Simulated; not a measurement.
# DyAs3B2, PBE +U: a self-consistent calculation at fixed positions

Program: an electronic-structure code (development build), plane waves with its own PAW datasets. The cell is a known structure type with other elements put in, then strained and with its atoms displaced. It was generated, and needn't be a real material.

## Input

Lengths are in Å, energies in eV and positions fractional. Keys for the starting density, mixing and convergence are left out.

```yaml
crystal:
  lattice:
    - [5.863821, 0.051028, 0.047727]
    - [-2.887719, 5.312202, 0.020413]
    - [0.0262, 0.028066, 3.420948]
  atoms:
    - { symbol: Dy, position: [0.000512, 0.978947, 0.015907], spin: 5.0 }
    - { symbol: As, position: [0.448547, 0.974054, 0.542617], spin: 0.0 }
    - { symbol: As, position: [0.543573, 0.490545, 0.533545], spin: 0.0 }
    - { symbol: As, position: [0.991539, 0.413023, 0.51883], spin: 0.0 }
    - { symbol: B, position: [0.349987, 0.648689, 0.044246], spin: 0.0 }
    - { symbol: B, position: [0.659967, 0.294357, 0.002342], spin: 0.0 }
kpoints:
  mp_grid: { grid: [4, 4, 5], shift: [0.0, 0.0, 0.0] }
magnetization:
  spin_polarized: true
scf:
  occupations: { method: methfessel_paxton, width: 0.0513 }
hamiltonian:
  pseudopotentials: { kind: paw }
  xc: pbe
  hubbard:
    projectors: atomic
    sites: [{ species: Dy, l: f, u: 5.45, j: 0.68 }]
basis:
  ecutwfc: 420
```

## Result

- Free energy: -25482.7819 eV per cell, -4247.1303 eV per atom (its zero depends on the PAW datasets)
- Energy extrapolated to zero smearing: -25482.7821 eV per cell
- Valence electrons: 71
- k-points at the start of the run: 42
- Spin: collinear
- Total spin moment of the cell: about 4.2 μB

Electrons near each atom are the smooth valence density's integral over a sphere (radii in Å: Dy 1.40, As 1.40, B 1.15). The spheres may overlap, only waves up to 11 Å⁻¹ are summed, and the values aren't ionic charges. The spin moments are the program's own, from other spheres that don't overlap.

| Atom | Electrons | Spin moment, μB |
|---|---|---|
| Dy 1 | 17.90 | 4.08 |
| As 2 | 13.98 | 0.00 |
| As 3 | 13.99 | 0.00 |
| As 4 | 13.95 | 0.00 |
| B 5 | 2.37 | 0.03 |
| B 6 | 2.52 | 0.02 |

Eigenvalues of the Hubbard occupation matrices (spin up; spin down):

- Dy 1 4f: 0.99 0.99 0.99 1.00 1.00 1.00 1.00; 0.00 0.00 0.00 0.00 0.96 0.97 0.98

Long-wave Fourier components of the smooth valence density, as its integral over the cell times exp(-iG·r), in electrons:

| h k l | d, Å | Re | Im |
|---|---|---|---|
| 0 1 0 | 5.337 | 3.44 | -3.55 |
| 1 0 0 | 5.175 | 2.34 | 0.08 |
| 1 -1 0 | 5.103 | 2.40 | -1.91 |
| 0 0 1 | 3.420 | -14.9 | 4.59 |
| 1 1 0 | 3.064 | 8.02 | -10.7 |
| 1 -2 0 | 3.019 | 0.46 | -9.18 |
| 2 -1 0 | 2.931 | 6.47 | 12.1 |
| 0 1 1 | 2.901 | 20.5 | 3.98 |
| 1 0 1 | 2.882 | 19.3 | -4.31 |
| 0 1 -1 | 2.858 | 18.8 | 6.89 |
| 1 -1 1 | 2.849 | 20.3 | -4.15 |
| 1 -1 -1 | 2.833 | 18.9 | 1.29 |
| 1 0 -1 | 2.825 | 19.1 | 4.20 |
| 0 2 0 | 2.668 | 32.2 | 14.8 |

This state isn't known to be the ground state. An open f shell has many self-consistent states, and a run often ends in a higher one.
